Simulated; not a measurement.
# Sr8Pb3, r2SCAN: a self-consistent calculation at fixed positions

Program: an electronic-structure code (development build), plane waves with its own PAW datasets. The cell is a known structure type with other elements put in, at an estimated volume. It was generated, and needn't be a real material.

## Input

Lengths are in Å, energies in eV and positions fractional. Keys for the starting density, mixing and convergence are left out.

```yaml
crystal:
  lattice:
    - [0.0, 5.91247, 0.0]
    - [5.120743, -2.956235, 0.0]
    - [3.413274, 0.0, -13.277466]
  atoms:
    - { symbol: Sr, position: [0.1818, 0.3636, 0.4545] }
    - { symbol: Sr, position: [0.8182, 0.6364, 0.5455] }
    - { symbol: Sr, position: [0.0909, 0.1818, 0.7273] }
    - { symbol: Sr, position: [0.9091, 0.8182, 0.2727] }
    - { symbol: Pb, position: [0.4545, 0.909, 0.6364] }
    - { symbol: Pb, position: [0.5455, 0.091, 0.3636] }
    - { symbol: Pb, position: [0.0, 0.0, 0.0] }
    - { symbol: Sr, position: [0.2727, 0.5454, 0.1818] }
    - { symbol: Sr, position: [0.7273, 0.4546, 0.8182] }
    - { symbol: Sr, position: [0.3636, 0.7272, 0.9091] }
    - { symbol: Sr, position: [0.6364, 0.2728, 0.0909] }
kpoints:
  mp_grid: { grid: [4, 4, 2], shift: [0.0, 0.5, 0.0] }
magnetization:
  spin_polarized: false
scf:
  occupations: { method: fermi_dirac, width: 0.0266 }
  lower_state_search: "off"
hamiltonian:
  pseudopotentials: { kind: paw }
  xc: r2scan
basis:
  ecutwfc: 500
```

## Result

- Free energy: -64205.7990 eV per cell, -5836.8908 eV per atom (its zero depends on the PAW datasets)
- Energy extrapolated to zero smearing: -64205.7869 eV per cell
- Valence electrons: 122
- k-points at the start of the run: 12
- Spin: not polarised

Electrons near each atom are the smooth valence density's integral over a sphere (radii in Å: Sr 1.40, Pb 1.40). The spheres may overlap, only waves up to 11 Å⁻¹ are summed, and the values aren't ionic charges.

| Atom | Electrons |
|---|---|
| Sr 1 | 8.04 |
| Sr 2 | 8.04 |
| Sr 3 | 8.05 |
| Sr 4 | 8.05 |
| Pb 5 | 12.05 |
| Pb 6 | 12.05 |
| Pb 7 | 12.06 |
| Sr 8 | 8.06 |
| Sr 9 | 8.06 |
| Sr 10 | 8.05 |
| Sr 11 | 8.05 |

Long-wave Fourier components of the smooth valence density, as its integral over the cell times exp(-iG·r), in electrons:

| h k l | d, Å | Re | Im |
|---|---|---|---|
| 0 0 1 | 13.277 | -1.24 | 0.00 |
| 0 0 2 | 6.639 | 2.83 | 0.00 |
| 0 1 1 | 5.079 | -3.65 | 0.00 |
| 1 0 0 | 5.079 | -3.64 | 0.00 |
| 1 -1 0 | 5.079 | -3.64 | 0.00 |
| 0 1 0 | 4.960 | 10.6 | 0.00 |
| 1 0 1 | 4.959 | 10.7 | 0.00 |
| 1 -1 -1 | 4.959 | 10.7 | 0.00 |
| 0 1 2 | 4.554 | 6.98 | 0.00 |
| 1 0 -1 | 4.554 | 6.98 | 0.00 |
| 1 -1 1 | 4.554 | 6.98 | 0.00 |
| 0 0 3 | 4.426 | 10.4 | 0.00 |
| 0 1 -1 | 4.308 | 2.78 | 0.00 |
| 1 0 2 | 4.307 | 2.79 | 0.00 |

This state isn't known to be the ground state.
